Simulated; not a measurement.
# PdHgCl6Cs2, a composed functional: a self-consistent calculation at fixed positions

Program: an electronic-structure code (development build), plane waves with its own PAW datasets. The cell is strained, with displaced atoms. It was generated, and needn't be a real material.

## Input

Lengths are in Å, energies in eV and positions fractional. Keys for the starting density, mixing and convergence are left out.

```yaml
crystal:
  lattice:
    - [-0.062255, 7.270429, -0.001075]
    - [7.40813, -0.062255, 0.007054]
    - [3.667777, 3.604873, -5.374395]
  atoms:
    - { symbol: Pd, position: [0.990437, 0.974332, 0.018144] }
    - { symbol: Hg, position: [0.508566, 0.474956, 0.037247] }
    - { symbol: Cl, position: [0.306187, 0.296429, 0.387129] }
    - { symbol: Cl, position: [0.710966, 0.68957, 0.618584] }
    - { symbol: Cs, position: [0.771015, 0.263413, 0.487154] }
    - { symbol: Cs, position: [0.223859, 0.758446, 0.504905] }
    - { symbol: Cl, position: [0.24933, 0.236661, 0.976147] }
    - { symbol: Cl, position: [0.226529, 0.754864, 0.03711] }
    - { symbol: Cl, position: [0.800104, 0.770168, 0.995742] }
    - { symbol: Cl, position: [0.768098, 0.248742, 0.948602] }
kpoints:
  mp_grid: { grid: [3, 3, 4], shift: [0.0, 0.0, 0.0] }
magnetization:
  spin_polarized: false
scf:
  occupations: { method: methfessel_paxton, width: 0.059 }
  lower_state_search: "off"
hamiltonian:
  pseudopotentials: { kind: paw }
  xc:
    exchange: { pbe: { weight: 1.0, kappa: 1.052, mu: 0.125 } }
    correlation: { pbe: { weight: 1.0, beta: 0.0805 } }
basis:
  ecutwfc: 420
```

## Result

- Free energy: -38042.8603 eV per cell, -3804.2860 eV per atom (its zero depends on the PAW datasets)
- Energy extrapolated to zero smearing: -38042.8603 eV per cell
- Valence electrons: 98
- k-points at the start of the run: 19
- Spin: not polarised

Electrons near each atom are the smooth valence density's integral over a sphere (radii in Å: Pd 1.40, Hg 1.40, Cl 1.28, Cs 1.40). The spheres may overlap, only waves up to 11 Å⁻¹ are summed, and the values aren't ionic charges.

| Atom | Electrons |
|---|---|
| Pd 1 | 17.28 |
| Hg 2 | 19.32 |
| Cl 3 | 6.95 |
| Cl 4 | 6.30 |
| Cs 5 | 6.69 |
| Cs 6 | 6.69 |
| Cl 7 | 6.18 |
| Cl 8 | 6.19 |
| Cl 9 | 6.35 |
| Cl 10 | 6.19 |

Long-wave Fourier components of the smooth valence density, as its integral over the cell times exp(-iG·r), in electrons:

| h k l | d, Å | Re | Im |
|---|---|---|---|
| 0 1 0 | 6.106 | -4.15 | -0.38 |
| 0 1 1 | 6.095 | -1.03 | 2.17 |
| 1 0 1 | 6.024 | -6.09 | 4.03 |
| 1 0 0 | 6.022 | 0.39 | 1.82 |
| 0 0 1 | 5.377 | 33.4 | -4.29 |
| 1 -1 0 | 5.233 | 30.9 | -8.99 |
| 1 1 1 | 5.145 | 31.4 | 0.98 |
| 1 -1 1 | 3.753 | 28.1 | -8.46 |
| 1 -1 -1 | 3.747 | 29.8 | -0.27 |
| 1 1 0 | 3.720 | 28.8 | 5.65 |
| 1 1 2 | 3.715 | 28.8 | -4.18 |
| 0 2 1 | 3.704 | 27.5 | 2.99 |
| 2 0 1 | 3.635 | 26.4 | -4.21 |
| 0 1 -1 | 3.229 | 5.23 | -1.33 |

This state isn't known to be the ground state.
